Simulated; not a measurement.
# Dy4Mn4Si4, PBE: a self-consistent calculation at fixed positions

Program: an electronic-structure code (development build), plane waves with its own PAW datasets. The cell is a known structure type with other elements put in, then strained and with its atoms displaced. It was generated, and needn't be a real material.

## Input

Lengths are in Å, energies in eV and positions fractional. Keys for the starting density, mixing and convergence are left out.

```yaml
crystal:
  lattice:
    - [6.912383, -0.014724, 0.066815]
    - [-0.008605, 3.949678, -0.023406]
    - [0.076199, -0.045678, 7.88652]
  atoms:
    - { symbol: Dy, position: [0.022068, 0.253405, 0.680728] }
    - { symbol: Dy, position: [0.480835, 0.729243, 0.181179] }
    - { symbol: Dy, position: [0.517359, 0.252103, 0.821563] }
    - { symbol: Dy, position: [0.982906, 0.745851, 0.318761] }
    - { symbol: Mn, position: [0.141489, 0.250978, 0.055003] }
    - { symbol: Mn, position: [0.358303, 0.751093, 0.552217] }
    - { symbol: Mn, position: [0.636588, 0.251273, 0.440748] }
    - { symbol: Mn, position: [0.862682, 0.747511, 0.945708] }
    - { symbol: Si, position: [0.274876, 0.256289, 0.385396] }
    - { symbol: Si, position: [0.222057, 0.741603, 0.879972] }
    - { symbol: Si, position: [0.776728, 0.246741, 0.114178] }
    - { symbol: Si, position: [0.72232, 0.762646, 0.615048] }
kpoints:
  mp_grid: { grid: [3, 5, 3], shift: [0.5, 0.0, 0.5] }
magnetization:
  spin_polarized: false
scf:
  occupations: { method: fermi_dirac }
  lower_state_search: "off"
hamiltonian:
  pseudopotentials: { kind: paw }
  xc: pbe
basis:
  ecutwfc: 420
```

## Result

- Free energy: -60549.3220 eV per cell, -5045.7768 eV per atom (its zero depends on the PAW datasets)
- Energy extrapolated to zero smearing: -60547.7169 eV per cell
- Valence electrons: 156
- k-points at the start of the run: 23
- Spin: not polarised

Electrons near each atom are the smooth valence density's integral over a sphere (radii in Å: Dy 1.40, Mn 1.40, Si 1.40). The spheres may overlap, only waves up to 11 Å⁻¹ are summed, and the values aren't ionic charges.

| Atom | Electrons |
|---|---|
| Dy 1 | 18.00 |
| Dy 2 | 18.00 |
| Dy 3 | 17.99 |
| Dy 4 | 17.99 |
| Mn 5 | 14.51 |
| Mn 6 | 14.52 |
| Mn 7 | 14.49 |
| Mn 8 | 14.52 |
| Si 9 | 3.56 |
| Si 10 | 3.54 |
| Si 11 | 3.54 |
| Si 12 | 3.49 |

Long-wave Fourier components of the smooth valence density, as the integral over the cell of the density times exp(-iG·r), in electrons:

| h k l | d, Å | Re | Im |
|---|---|---|---|
| 0 0 1 | 7.885 | 0.25 | -0.71 |
| 1 0 0 | 6.911 | -0.03 | -1.29 |
| 1 0 1 | 5.248 | 5.30 | 1.01 |
| 1 0 -1 | 5.148 | 4.43 | -0.06 |
| 0 1 0 | 3.950 | -3.13 | -0.13 |
| 0 0 2 | 3.942 | -0.47 | 1.01 |
| 0 1 -1 | 3.548 | -32.0 | -2.07 |
| 0 1 1 | 3.515 | 30.1 | 1.21 |
| 2 0 0 | 3.456 | 40.0 | -0.64 |
| 1 0 2 | 3.453 | -21.1 | -1.12 |
| 1 -1 0 | 3.435 | 1.42 | -0.37 |
| 1 1 0 | 3.423 | 0.88 | 0.98 |
| 1 0 -2 | 3.396 | 20.8 | 0.61 |
| 2 0 1 | 3.188 | -1.74 | 0.31 |

This state isn't known to be the ground state. Spin polarisation was switched off, and a magnetic state may lie much lower.
